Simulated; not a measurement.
# SmS2Na, r2SCAN +U with spin-orbit coupling: a self-consistent calculation at fixed positions

Program: an electronic-structure code (development build), plane waves with its own PAW datasets. The cell is a known structure type with other elements put in, at an estimated volume. It was generated, and needn't be a real material.

## Input

Lengths are in Å, energies in eV and positions fractional. Keys for the starting density, mixing and convergence are left out.

```yaml
crystal:
  lattice:
    - [4.045939, 0.0, 0.0]
    - [-2.022969, 3.503891, 0.0]
    - [-2.022969, 1.167964, 6.789454]
  atoms:
    - { symbol: Sm, position: [0.0, 0.0, 0.0], spin: 5, spin_axis: [-0.28175, 0.16267, 0.9456] }
    - { symbol: S, position: [0.25741, 0.74259, 0.77223] }
    - { symbol: S, position: [0.74259, 0.25741, 0.22777] }
    - { symbol: Na, position: [0.5, 0.5, 0.5] }
kpoints:
  mp_grid: { grid: [5, 5, 3], shift: [0.5, 0.5, 0.5] }
magnetization:
  noncollinear: true
  spin_orbit: true
scf:
  occupations: { method: fermi_dirac }
hamiltonian:
  pseudopotentials: { kind: paw_fr }
  xc: r2scan
  hubbard:
    projectors: all-electron-ortho-atomic
    sites: [{ species: Sm, l: f, u_eff: 7.26 }]
basis:
  ecutwfc: 500
```

## Result

- Free energy: -11547.5347 eV per cell, -2886.8837 eV per atom (its zero depends on the PAW datasets)
- Energy extrapolated to zero smearing: -11547.5347 eV per cell
- Valence electrons: 37
- k-points at the start of the run: 38
- Spin: spinor wavefunctions
- Total spin moment of the cell: about (-1.4, 0.8, 4.7) μB

Electrons near each atom are the smooth valence density's integral over a sphere (radii in Å: Sm 1.40, S 1.32, Na 1.40). The spheres may overlap, only waves up to 11 Å⁻¹ are summed, and the values aren't ionic charges. The spin moments are the program's own, under a smooth weight round each atom that overlaps its neighbours', so an atom can show some of a neighbour's spin and they needn't add up to the total.

| Atom | Electrons | Spin moment (x, y, z), μB |
|---|---|---|
| Sm 1 | 13.51 | -1.35, 0.78, 4.52 |
| S 2 | 5.41 | 0.01, -0.01, -0.03 |
| S 3 | 5.41 | 0.01, -0.01, -0.03 |
| Na 4 | 8.21 | 0.00, 0.00, 0.00 |

Eigenvalues of the Hubbard occupation matrices (spin and orbital together):

- Sm 1 4f: 0.00 0.00 0.00 0.00 0.01 0.01 0.01 0.02 0.03 0.99 0.99 0.99 0.99 0.99

Long-wave Fourier components of the smooth valence density, as its integral over the cell times exp(-iG·r), in electrons:

| h k l | d, Å | Re | Im |
|---|---|---|---|
| 0 0 1 | 6.790 | 6.87 | 0.00 |
| 0 1 0 | 3.453 | 2.30 | 0.00 |
| 1 0 0 | 3.453 | 2.31 | 0.00 |
| 1 -1 -1 | 3.453 | 2.31 | 0.00 |
| 0 0 2 | 3.395 | 10.2 | 0.00 |
| 0 1 1 | 3.313 | 9.94 | 0.00 |
| 1 0 -1 | 3.313 | 9.93 | 0.00 |
| 1 -1 0 | 3.313 | 9.94 | 0.00 |
| 0 1 -1 | 2.886 | 19.7 | 0.00 |
| 1 0 1 | 2.886 | 19.7 | 0.00 |
| 1 -1 -2 | 2.886 | 19.7 | 0.00 |
| 0 1 2 | 2.656 | 0.20 | 0.00 |
| 1 0 -2 | 2.656 | 0.19 | 0.00 |
| 1 -1 1 | 2.656 | 0.19 | 0.00 |

This state isn't known to be the ground state. An open f shell has many self-consistent states, and a run often ends in a higher one.
